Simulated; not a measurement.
# O8Sr4Lu2, r2SCAN: a self-consistent calculation at fixed positions

Program: an electronic-structure code (development build), plane waves with its own PAW datasets. The cell is a known structure type with other elements put in, at an estimated volume. It was generated, and needn't be a real material.

## Input

Lengths are in Å, energies in eV and positions fractional. Keys for the starting density, mixing and convergence are left out.

```yaml
crystal:
  lattice:
    - [6.024041, 0.0, 0.0]
    - [0.0, 10.113319, 0.0]
    - [0.0, 0.0, 3.531142]
  atoms:
    - { symbol: O, position: [0.355, 0.3089, 0.0] }
    - { symbol: O, position: [0.645, 0.6911, 0.0] }
    - { symbol: O, position: [0.855, 0.1911, 0.0] }
    - { symbol: O, position: [0.145, 0.8089, 0.0] }
    - { symbol: Sr, position: [0.0643, 0.32083, 0.5] }
    - { symbol: Sr, position: [0.9357, 0.67917, 0.5] }
    - { symbol: Sr, position: [0.5643, 0.17917, 0.5] }
    - { symbol: Sr, position: [0.4357, 0.82083, 0.5] }
    - { symbol: Lu, position: [0.0, 0.0, 0.0] }
    - { symbol: Lu, position: [0.5, 0.5, 0.0] }
    - { symbol: O, position: [0.2291, 0.0469, 0.5] }
    - { symbol: O, position: [0.7709, 0.9531, 0.5] }
    - { symbol: O, position: [0.7291, 0.4531, 0.5] }
    - { symbol: O, position: [0.2709, 0.5469, 0.5] }
kpoints:
  mp_grid: { grid: [3, 2, 5], shift: [0.5, 0.5, 0.0] }
magnetization:
  spin_polarized: false
scf:
  occupations: { method: fermi_dirac, width: 0.081 }
  lower_state_search: "off"
hamiltonian:
  pseudopotentials: { kind: paw }
  xc: r2scan
basis:
  ecutwfc: 500
```

## Result

- Free energy: -48277.7371 eV per cell, -3448.4098 eV per atom (its zero depends on the PAW datasets)
- Energy extrapolated to zero smearing: -48277.6027 eV per cell
- Valence electrons: 138
- k-points at the start of the run: 6
- Spin: not polarised

Electrons near each atom are the smooth valence density's integral over a sphere (radii in Å: O 0.95, Sr 1.40, Lu 1.40). The spheres may overlap, only waves up to 11 Å⁻¹ are summed, and the values aren't ionic charges.

| Atom | Electrons |
|---|---|
| O 1 | 5.69 |
| O 2 | 5.69 |
| O 3 | 5.69 |
| O 4 | 5.69 |
| Sr 5 | 8.16 |
| Sr 6 | 8.16 |
| Sr 7 | 8.16 |
| Sr 8 | 8.16 |
| Lu 9 | 23.11 |
| Lu 10 | 23.11 |
| O 11 | 5.65 |
| O 12 | 5.65 |
| O 13 | 5.65 |
| O 14 | 5.65 |

Long-wave Fourier components of the smooth valence density, as its integral over the cell times exp(-iG·r), in electrons:

| h k l | d, Å | Re | Im |
|---|---|---|---|
| 1 1 0 | 5.176 | 39.1 | 0.00 |
| 1 -1 0 | 5.176 | 39.1 | 0.00 |
| 0 2 0 | 5.057 | 26.3 | 0.00 |
| 1 2 0 | 3.873 | 7.06 | 0.00 |
| 1 -2 0 | 3.873 | -7.06 | 0.00 |
| 0 0 1 | 3.531 | 14.9 | 0.00 |
| 2 0 0 | 3.012 | 25.0 | 0.00 |
| 1 3 0 | 2.942 | 41.9 | 0.00 |
| 1 -3 0 | 2.942 | 41.9 | 0.00 |
| 1 1 1 | 2.917 | 42.9 | 0.00 |
| 1 1 -1 | 2.917 | 42.9 | 0.00 |
| 1 -1 1 | 2.917 | 42.9 | 0.00 |
| 1 -1 -1 | 2.917 | 42.9 | 0.00 |
| 0 2 1 | 2.895 | 16.8 | 0.00 |

This state isn't known to be the ground state.
